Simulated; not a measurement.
# B2AlCd2, a composed functional: a self-consistent calculation at fixed positions

Program: an electronic-structure code (development build), plane waves with its own PAW datasets. The cell is a crystal's, with a point defect. It was generated, and needn't be a real material.

## Input

Lengths are in Å, energies in eV and positions fractional. Keys for the starting density, mixing and convergence are left out.

```yaml
crystal:
  lattice:
    - [3.341445, -0.022598, 0.006062]
    - [1.713596, -6.343459, -0.062184]
    - [-0.005999, -0.03402, -3.323522]
  atoms:
    - { symbol: B, position: [0.95539, 0.033675, 0.9482] }
    - { symbol: B, position: [0.17948, 0.597745, 0.0023] }
    - { symbol: Al, position: [0.793953, 0.422756, 0.995442] }
    - { symbol: Cd, position: [0.338847, 0.303852, 0.478475] }
    - { symbol: Cd, position: [0.679596, 0.71636, 0.513445] }
kpoints:
  mp_grid: { grid: [6, 3, 5], shift: [0.0, 0.5, 0.5] }
magnetization:
  spin_polarized: false
scf:
  occupations: { method: fermi_dirac, width: 0.0136 }
  lower_state_search: "off"
hamiltonian:
  pseudopotentials: { kind: paw }
  xc:
    exchange: { pbe: { weight: 1.0, kappa: 1.064, mu: 0.1215 } }
    correlation: pbe
basis:
  ecutwfc: 420
```

## Result

- Free energy: -17168.3778 eV per cell, -3433.6756 eV per atom (its zero depends on the PAW datasets)
- Energy extrapolated to zero smearing: -17168.3773 eV per cell
- Valence electrons: 49
- k-points at the start of the run: 46
- Spin: not polarised

Electrons near each atom are the smooth valence density's integral over a sphere (radii in Å: B 1.15, Al 1.40, Cd 1.40). The spheres may overlap, only waves up to 11 Å⁻¹ are summed, and the values aren't ionic charges.

| Atom | Electrons |
|---|---|
| B 1 | 2.10 |
| B 2 | 2.95 |
| Al 3 | 3.25 |
| Cd 4 | 19.17 |
| Cd 5 | 18.99 |

Long-wave Fourier components of the smooth valence density, as its integral over the cell times exp(-iG·r), in electrons:

| h k l | d, Å | Re | Im |
|---|---|---|---|
| 0 1 0 | 6.331 | -11.3 | 0.58 |
| 0 0 1 | 3.323 | -24.6 | -0.26 |
| 1 1 0 | 3.241 | -18.2 | 3.37 |
| 1 0 0 | 3.220 | -11.2 | 0.44 |
| 0 2 0 | 3.165 | -21.3 | 1.46 |
| 0 1 1 | 2.967 | 3.97 | 0.54 |
| 0 1 -1 | 2.918 | 9.30 | -0.92 |
| 1 2 0 | 2.637 | 20.8 | -4.64 |
| 1 -1 0 | 2.603 | 23.2 | 0.93 |
| 1 0 -1 | 2.323 | 13.4 | -1.74 |
| 1 1 1 | 2.322 | 17.7 | -0.67 |
| 1 1 -1 | 2.319 | 14.3 | -1.41 |
| 0 2 1 | 2.316 | 20.5 | -2.81 |
| 1 0 1 | 2.302 | 8.97 | -0.62 |

This state isn't known to be the ground state.
